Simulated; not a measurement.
# O4Cu2Al2, PBE: a self-consistent calculation at fixed positions

Program: an electronic-structure code (development build), plane waves with its own PAW datasets. The cell is a known structure type with other elements put in, then strained and with its atoms displaced. It was generated, and needn't be a real material.

## Input

Lengths are in Å, energies in eV and positions fractional. Keys for the starting density, mixing and convergence are left out.

```yaml
crystal:
  lattice:
    - [2.837405, -0.030021, -0.064827]
    - [-1.444702, 2.469192, 0.017678]
    - [-0.277611, -0.072865, 12.119998]
  atoms:
    - { symbol: O, position: [0.29658, 0.653935, 0.085559] }
    - { symbol: O, position: [0.70835, 0.362165, 0.576633] }
    - { symbol: O, position: [0.332031, 0.669055, 0.415404] }
    - { symbol: O, position: [0.636621, 0.287032, 0.91987] }
    - { symbol: Cu, position: [0.327397, 0.676453, 0.243411] }
    - { symbol: Cu, position: [0.652163, 0.280912, 0.751138] }
    - { symbol: Al, position: [0.014425, 0.036582, 0.001385] }
    - { symbol: Al, position: [0.987824, 0.970926, 0.517404] }
kpoints:
  mp_grid: { grid: [7, 7, 2], shift: [0.0, 0.5, 0.5] }
magnetization:
  spin_polarized: false
scf:
  occupations: { method: fermi_dirac }
  lower_state_search: "off"
hamiltonian:
  pseudopotentials: { kind: paw }
  xc: pbe
basis:
  ecutwfc: 420
```

## Result

- Free energy: -16599.6234 eV per cell, -2074.9529 eV per atom (its zero depends on the PAW datasets)
- Energy extrapolated to zero smearing: -16599.6041 eV per cell
- Valence electrons: 68
- k-points at the start of the run: 49
- Spin: not polarised

Electrons near each atom are the smooth valence density's integral over a sphere (radii in Å: O 0.95, Cu 1.40, Al 1.40). The spheres may overlap, only waves up to 11 Å⁻¹ are summed, and the values aren't ionic charges.

| Atom | Electrons |
|---|---|
| O 1 | 5.84 |
| O 2 | 5.94 |
| O 3 | 5.70 |
| O 4 | 5.82 |
| Cu 5 | 18.43 |
| Cu 6 | 18.28 |
| Al 7 | 3.94 |
| Al 8 | 4.28 |

Long-wave Fourier components of the smooth valence density, as the integral over the cell of the density times exp(-iG·r), in electrons:

| h k l | d, Å | Re | Im |
|---|---|---|---|
| 0 0 1 | 12.110 | 0.82 | -0.20 |
| 0 0 2 | 6.055 | -19.6 | -1.43 |
| 0 0 3 | 4.037 | -2.72 | 0.03 |
| 0 0 4 | 3.027 | 21.6 | 1.76 |
| 1 -1 0 | 2.478 | -25.4 | 1.11 |
| 0 1 0 | 2.454 | -15.6 | -1.34 |
| 1 -1 -1 | 2.444 | -27.0 | 1.57 |
| 1 0 0 | 2.432 | -19.8 | -1.21 |
| 0 0 5 | 2.422 | 2.87 | 1.67 |
| 1 -1 1 | 2.412 | 25.2 | -0.98 |
| 0 1 -1 | 2.411 | -29.7 | -4.22 |
| 1 0 -1 | 2.406 | 27.6 | 0.07 |
| 0 1 1 | 2.399 | 31.4 | 3.22 |
| 1 0 1 | 2.364 | -29.1 | -3.04 |

This state isn't known to be the ground state.
